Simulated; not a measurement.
# O6Co2Nd2, r2SCAN: a self-consistent calculation at fixed positions

Program: an electronic-structure code (development build), plane waves with its own PAW datasets. The cell is strained, with displaced atoms. It was generated, and needn't be a real material.

## Input

Lengths are in Å, energies in eV and positions fractional. Keys for the starting density, mixing and convergence are left out.

```yaml
crystal:
  lattice:
    - [3.763051, 0.077154, -3.717323]
    - [0.033151, 3.775874, -0.044003]
    - [3.799561, -0.010852, 3.753833]
  atoms:
    - { symbol: O, position: [0.269166, 0.48393, 0.260485] }
    - { symbol: O, position: [0.740375, 0.509742, 0.754403] }
    - { symbol: O, position: [0.2446, 0.488295, 0.754718] }
    - { symbol: O, position: [0.773284, 0.484542, 0.264196] }
    - { symbol: O, position: [0.991965, 0.028892, 0.495141] }
    - { symbol: O, position: [0.504793, 0.007548, 0.983723] }
    - { symbol: Co, position: [0.994951, 0.489544, 0.501145] }
    - { symbol: Co, position: [0.489866, 0.52154, 0.007124] }
    - { symbol: Nd, position: [0.010412, 0.993163, 0.99906] }
    - { symbol: Nd, position: [0.507758, 0.985932, 0.47279] }
kpoints:
  mp_grid: { grid: [4, 5, 4], shift: [0.5, 0.0, 0.5] }
magnetization:
  spin_polarized: false
scf:
  occupations: { method: fermi_dirac }
  lower_state_search: standard
hamiltonian:
  pseudopotentials: { kind: paw }
  xc: r2scan
basis:
  ecutwfc: 500
```

## Result

- Free energy: -28367.1114 eV per cell, -2836.7111 eV per atom (its zero depends on the PAW datasets)
- Energy extrapolated to zero smearing: -28366.6995 eV per cell
- Valence electrons: 98
- k-points at the start of the run: 40
- Spin: not polarised

Electrons near each atom are the smooth valence density's integral over a sphere (radii in Å: O 0.95, Co 1.39, Nd 1.40). The spheres may overlap, only waves up to 11 Å⁻¹ are summed, and the values aren't ionic charges.

| Atom | Electrons |
|---|---|
| O 1 | 5.80 |
| O 2 | 5.74 |
| O 3 | 5.74 |
| O 4 | 5.80 |
| O 5 | 5.79 |
| O 6 | 5.75 |
| Co 7 | 18.53 |
| Co 8 | 18.16 |
| Nd 9 | 11.37 |
| Nd 10 | 11.39 |

Long-wave Fourier components of the smooth valence density, as its integral over the cell times exp(-iG·r), in electrons:

| h k l | d, Å | Re | Im |
|---|---|---|---|
| 0 0 1 | 5.341 | -0.43 | -1.84 |
| 1 0 0 | 5.287 | -0.01 | -0.22 |
| 1 0 1 | 3.781 | -21.0 | -1.24 |
| 0 1 0 | 3.775 | -20.9 | -0.17 |
| 1 0 -1 | 3.735 | -21.0 | -3.71 |
| 1 1 0 | 3.115 | -0.63 | -2.83 |
| 0 1 -1 | 3.089 | 1.39 | 3.29 |
| 0 1 1 | 3.076 | 0.03 | 2.55 |
| 1 -1 0 | 3.031 | 0.30 | 4.12 |
| 1 1 1 | 2.695 | 26.2 | 0.86 |
| 1 1 -1 | 2.687 | 26.3 | 1.88 |
| 0 0 2 | 2.670 | 25.8 | 3.60 |
| 1 -1 1 | 2.648 | 26.0 | 0.23 |
| 2 0 0 | 2.644 | 26.0 | 2.57 |

This state isn't known to be the ground state.
